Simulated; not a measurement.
# NiO2Ag2, PBE +U: a self-consistent calculation at fixed positions

Program: an electronic-structure code (development build), plane waves with its own PAW datasets. The cell is a known structure type with other elements put in, then strained and with its atoms displaced. It was generated, and needn't be a real material.

## Input

Lengths are in Å, energies in eV and positions fractional. Keys for the starting density, mixing and convergence are left out.

```yaml
crystal:
  lattice:
    - [-0.110463, 2.965339, -0.051242]
    - [4.561288, -0.16728, 0.074322]
    - [2.144668, 1.483333, -4.658598]
  atoms:
    - { symbol: Ni, position: [0.948946, 0.047312, 0.974031] }
    - { symbol: O, position: [0.38252, 0.883198, 0.242103] }
    - { symbol: O, position: [0.577781, 0.090498, 0.744056] }
    - { symbol: Ag, position: [0.365925, 0.369508, 0.247741] }
    - { symbol: Ag, position: [0.680527, 0.678867, 0.674587] }
kpoints:
  mp_grid: { grid: [6, 4, 4], shift: [0.5, 0.0, 0.5] }
magnetization:
  spin_polarized: true
scf:
  occupations: { method: fermi_dirac }
hamiltonian:
  pseudopotentials: { kind: paw }
  xc: pbe
  hubbard:
    projectors: all-electron-ortho-atomic
    sites: [{ species: Ni, l: d, u_eff: 4.75 }]
    double_counting: amf
basis:
  ecutwfc: 420
```

## Result

- Free energy: -22152.8454 eV per cell, -4430.5691 eV per atom (its zero depends on the PAW datasets)
- Energy extrapolated to zero smearing: -22152.8341 eV per cell
- Valence electrons: 68
- k-points at the start of the run: 48
- Spin: collinear
- Total spin moment of the cell: about 0.0 μB

Electrons near each atom are the smooth valence density's integral over a sphere (radii in Å: Ni 1.38, O 0.95, Ag 1.40). The spheres may overlap, only waves up to 11 Å⁻¹ are summed, and the values aren't ionic charges. The spin moments are the program's own, from other spheres that don't overlap.

| Atom | Electrons | Spin moment, μB |
|---|---|---|
| Ni 1 | 18.51 | 0.01 |
| O 2 | 5.67 | -0.01 |
| O 3 | 5.69 | 0.01 |
| Ag 4 | 18.00 | 0.00 |
| Ag 5 | 18.08 | 0.00 |

Eigenvalues of the Hubbard occupation matrices (spin up; spin down):

- Ni 1 3d: 0.31 0.88 0.99 0.99 0.99; 0.31 0.88 0.99 0.99 0.99

Long-wave Fourier components of the smooth valence density, as the integral over the cell of the density times exp(-iG·r), in electrons:

| h k l | d, Å | Re | Im |
|---|---|---|---|
| 0 0 1 | 4.666 | 8.60 | 0.84 |
| 0 1 0 | 4.142 | 5.80 | -1.20 |
| 0 1 1 | 4.040 | 0.96 | -3.10 |
| 1 0 1 | 2.847 | -9.89 | 3.64 |
| 1 0 0 | 2.793 | -7.54 | 5.19 |
| 0 1 -1 | 2.607 | 25.7 | -13.8 |
| 1 -1 0 | 2.567 | 24.4 | 7.01 |
| 0 1 2 | 2.531 | 24.3 | 5.62 |
| 1 1 1 | 2.401 | 25.4 | -0.65 |
| 0 0 2 | 2.333 | -12.1 | -5.37 |
| 1 -1 1 | 2.295 | 4.40 | 7.14 |
| 0 2 1 | 2.275 | 36.6 | -4.51 |
| 1 -1 -1 | 2.206 | 5.36 | 6.06 |
| 1 0 2 | 2.180 | 29.5 | 13.3 |

This state isn't known to be the ground state.
